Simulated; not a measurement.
# Eu2Lu2Bi2Te6, PBE: a self-consistent calculation at fixed positions

Program: an electronic-structure code (development build), plane waves with its own PAW datasets. The cell is a known structure type with other elements put in, then strained and with its atoms displaced. It was generated, and needn't be a real material.

## Input

Lengths are in Å, energies in eV and positions fractional. Keys for the starting density, mixing and convergence are left out.

```yaml
crystal:
  lattice:
    - [4.495971, 0.082813, 0.030884]
    - [2.110202, -6.870813, -0.03075]
    - [-0.079966, -0.071886, -11.108091]
  atoms:
    - { symbol: Eu, position: [0.785966, 0.455729, 0.76213] }
    - { symbol: Eu, position: [0.307751, 0.502555, 0.240459] }
    - { symbol: Lu, position: [0.94449, 0.984467, 0.998911] }
    - { symbol: Lu, position: [0.949707, 0.008942, 0.502271] }
    - { symbol: Bi, position: [0.448776, 0.06302, 0.75343] }
    - { symbol: Bi, position: [0.535497, 0.954093, 0.264278] }
    - { symbol: Te, position: [0.157479, 0.845506, 0.718341] }
    - { symbol: Te, position: [0.953771, 0.146409, 0.222626] }
    - { symbol: Te, position: [0.421316, 0.276319, 0.936129] }
    - { symbol: Te, position: [0.610796, 0.728491, 0.434051] }
    - { symbol: Te, position: [0.638096, 0.68712, 0.09259] }
    - { symbol: Te, position: [0.376792, 0.253254, 0.544352] }
kpoints:
  mp_grid: { grid: [4, 3, 2], shift: [0.0, 0.0, 0.0] }
magnetization:
  spin_polarized: false
scf:
  occupations: { method: fermi_dirac }
  lower_state_search: "off"
hamiltonian:
  pseudopotentials: { kind: paw }
  xc: pbe
basis:
  ecutwfc: 420
```

## Result

- Free energy: -113654.6711 eV per cell, -9471.2226 eV per atom (its zero depends on the PAW datasets)
- Energy extrapolated to zero smearing: -113653.7247 eV per cell
- Valence electrons: 210
- k-points at the start of the run: 14
- Spin: not polarised

Electrons near each atom are the smooth valence density's integral over a sphere (radii in Å: Eu 1.40, Lu 1.40, Bi 1.40, Te 1.40). The spheres may overlap, only waves up to 11 Å⁻¹ are summed, and the values aren't ionic charges.

| Atom | Electrons |
|---|---|
| Eu 1 | 14.76 |
| Eu 2 | 14.84 |
| Lu 3 | 22.95 |
| Lu 4 | 23.08 |
| Bi 5 | 13.43 |
| Bi 6 | 13.35 |
| Te 7 | 14.55 |
| Te 8 | 14.45 |
| Te 9 | 14.38 |
| Te 10 | 14.40 |
| Te 11 | 14.32 |
| Te 12 | 14.34 |

Long-wave Fourier components of the smooth valence density, as its integral over the cell times exp(-iG·r), in electrons:

| h k l | d, Å | Re | Im |
|---|---|---|---|
| 0 0 1 | 11.107 | -1.03 | -3.91 |
| 0 1 0 | 6.908 | 47.5 | -4.88 |
| 0 1 1 | 5.900 | 4.61 | 0.23 |
| 0 1 -1 | 5.833 | -19.4 | -5.29 |
| 0 0 2 | 5.553 | 2.40 | -6.87 |
| 0 1 2 | 4.355 | 31.5 | -2.80 |
| 1 0 0 | 4.322 | -2.02 | 8.92 |
| 0 1 -2 | 4.301 | 22.6 | 0.72 |
| 1 1 0 | 4.226 | 19.7 | 5.20 |
| 1 0 -1 | 4.051 | -6.24 | 2.14 |
| 1 0 1 | 4.004 | 9.19 | 10.7 |
| 1 1 -1 | 3.961 | 5.88 | 4.04 |
| 1 1 1 | 3.938 | 2.93 | 4.87 |
| 0 0 3 | 3.702 | -11.0 | -1.42 |

This state isn't known to be the ground state.
